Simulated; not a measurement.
# F5MoNa, r2SCAN +U with spin-orbit coupling: a self-consistent calculation at fixed positions

Program: an electronic-structure code (development build), plane waves with its own PAW datasets. The cell is a crystal's, with a point defect. It was generated, and needn't be a real material.

## Input

Lengths are in Å, energies in eV and positions fractional. Keys for the starting density, mixing and convergence are left out.

```yaml
crystal:
  lattice:
    - [0.033848, 4.18274, 4.118676]
    - [4.249739, -0.01569, 4.168214]
    - [4.02136, 4.0039, 0.212688]
  atoms:
    - { symbol: F, position: [0.225061, 0.768778, 0.220475] }
    - { symbol: F, position: [0.220981, 0.789288, 0.796594] }
    - { symbol: F, position: [0.787796, 0.218433, 0.795688] }
    - { symbol: F, position: [0.224884, 0.19936, 0.792451] }
    - { symbol: F, position: [0.790879, 0.78602, 0.223321] }
    - { symbol: Mo, position: [0.993112, 0.003753, 0.012712], spin: 2, spin_axis: [0.00577, 0.71253, 0.70162] }
    - { symbol: Na, position: [0.518646, 0.49266, 0.50572] }
kpoints:
  mp_grid: { grid: [4, 4, 4], shift: [0.0, 0.0, 0.5] }
magnetization:
  noncollinear: true
  spin_orbit: true
scf:
  occupations: { method: fermi_dirac, width: 0.0994 }
hamiltonian:
  pseudopotentials: { kind: paw_fr }
  xc: r2scan
  hubbard:
    projectors: all-electron-ortho-atomic
    sites: [{ species: Mo, l: d, u: 1.48, j: 0.66 }]
basis:
  ecutwfc: 500
```

## Result

- Free energy: -10499.2572 eV per cell, -1499.8939 eV per atom (its zero depends on the PAW datasets)
- Energy extrapolated to zero smearing: -10499.2569 eV per cell
- Valence electrons: 58
- k-points at the start of the run: 64
- Spin: spinor wavefunctions
- Total spin moment of the cell: about (0.0, 1.4, 1.4) μB

Electrons near each atom are the smooth valence density's integral over a sphere (radii in Å: F 0.96, Mo 1.40, Na 1.40). The spheres may overlap, only waves up to 11 Å⁻¹ are summed, and the values aren't ionic charges. The spin moments are the program's own, under a smooth weight round each atom that overlaps its neighbours', so an atom can show some of a neighbour's spin and they needn't add up to the total.

| Atom | Electrons | Spin moment (x, y, z), μB |
|---|---|---|
| F 1 | 6.85 | 0.00, 0.12, 0.12 |
| F 2 | 6.86 | 0.00, 0.18, 0.17 |
| F 3 | 6.90 | 0.00, 0.15, 0.15 |
| F 4 | 6.91 | 0.00, 0.16, 0.16 |
| F 5 | 6.94 | 0.00, 0.17, 0.17 |
| Mo 6 | 15.41 | 0.01, 0.91, 0.90 |
| Na 7 | 8.24 | 0.00, 0.00, 0.00 |

Eigenvalues of the Hubbard occupation matrices (spin and orbital together):

- Mo 6 4d: 0.18 0.19 0.25 0.26 0.26 0.27 0.32 0.33 0.94 0.95

Long-wave Fourier components of the smooth valence density, as its integral over the cell times exp(-iG·r), in electrons:

| h k l | d, Å | Re | Im |
|---|---|---|---|
| 0 1 0 | 4.825 | 9.92 | 6.11 |
| 1 1 1 | 4.804 | 11.9 | 5.95 |
| 1 0 0 | 4.748 | 9.15 | -5.45 |
| 0 0 1 | 4.478 | 10.1 | 5.37 |
| 0 1 1 | 4.109 | 36.5 | 2.06 |
| 1 0 1 | 4.095 | 24.1 | -2.39 |
| 1 1 0 | 4.028 | 24.3 | -0.70 |
| 1 2 1 | 2.976 | 11.1 | 2.02 |
| 1 -1 0 | 2.975 | 9.80 | -3.05 |
| 2 1 1 | 2.934 | -0.21 | -0.68 |
| 1 1 2 | 2.831 | 10.6 | 1.17 |
| 0 1 -1 | 2.813 | -0.32 | -0.60 |
| 1 0 -1 | 2.786 | 9.74 | -1.96 |
| 0 2 1 | 2.544 | 0.58 | -4.67 |

This state isn't known to be the ground state.
